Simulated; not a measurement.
# SnHgK2Se4, PBE: a self-consistent calculation at fixed positions

Program: an electronic-structure code (development build), plane waves with its own PAW datasets. The cell is strained, with displaced atoms. It was generated, and needn't be a real material.

## Input

Lengths are in Å, energies in eV and positions fractional. Keys for the starting density, mixing and convergence are left out.

```yaml
crystal:
  lattice:
    - [-4.010941, 3.963309, 3.36463]
    - [3.948736, -4.010083, 3.346715]
    - [4.078369, 4.077511, -3.418932]
  atoms:
    - { symbol: Sn, position: [0.452891, 0.452186, 0.973052] }
    - { symbol: Hg, position: [0.993679, 0.000592, 0.030123] }
    - { symbol: K, position: [0.525763, 0.017859, 0.525267] }
    - { symbol: K, position: [0.998587, 0.479578, 0.483318] }
    - { symbol: Se, position: [0.55828, 0.538216, 0.654522] }
    - { symbol: Se, position: [0.411285, 0.097466, 0.992138] }
    - { symbol: Se, position: [0.968152, 0.938714, 0.396117] }
    - { symbol: Se, position: [0.087481, 0.434396, 0.973692] }
kpoints:
  mp_grid: { grid: [4, 4, 3], shift: [0.0, 0.5, 0.0] }
magnetization:
  spin_polarized: false
scf:
  occupations: { method: fermi_dirac }
  lower_state_search: "off"
hamiltonian:
  pseudopotentials: { kind: paw }
  xc: pbe
basis:
  ecutwfc: 420
```

## Result

- Free energy: -44793.6060 eV per cell, -5599.2007 eV per atom (its zero depends on the PAW datasets)
- Energy extrapolated to zero smearing: -44793.6058 eV per cell
- Valence electrons: 116
- k-points at the start of the run: 24
- Spin: not polarised

Electrons near each atom are the smooth valence density's integral over a sphere (radii in Å: Sn 1.40, Hg 1.40, K 1.40, Se 1.40). The spheres may overlap, only waves up to 11 Å⁻¹ are summed, and the values aren't ionic charges.

| Atom | Electrons |
|---|---|
| Sn 1 | 12.54 |
| Hg 2 | 18.61 |
| K 3 | 7.86 |
| K 4 | 7.86 |
| Se 5 | 15.02 |
| Se 6 | 15.28 |
| Se 7 | 14.93 |
| Se 8 | 15.15 |

Long-wave Fourier components of the smooth valence density, as its integral over the cell times exp(-iG·r), in electrons:

| h k l | d, Å | Re | Im |
|---|---|---|---|
| 0 0 1 | 5.727 | 22.8 | 5.23 |
| 1 -1 0 | 5.633 | 28.7 | -3.89 |
| 1 0 -1 | 5.194 | 2.55 | 1.19 |
| 0 1 -1 | 5.186 | -0.21 | 2.52 |
| 1 0 0 | 5.118 | 6.91 | -8.23 |
| 0 1 0 | 5.103 | 4.14 | -10.0 |
| 1 -1 1 | 4.020 | 6.55 | 0.77 |
| 1 -1 -1 | 4.013 | 8.75 | 1.04 |
| 1 1 -1 | 3.355 | -13.2 | 7.61 |
| 1 0 -2 | 3.212 | 5.65 | -31.6 |
| 0 1 -2 | 3.212 | 9.36 | -22.1 |
| 2 -1 -1 | 3.163 | 5.04 | 36.0 |
| 1 0 1 | 3.158 | 1.42 | -38.1 |
| 1 -2 1 | 3.157 | 7.66 | -31.3 |

This state isn't known to be the ground state.
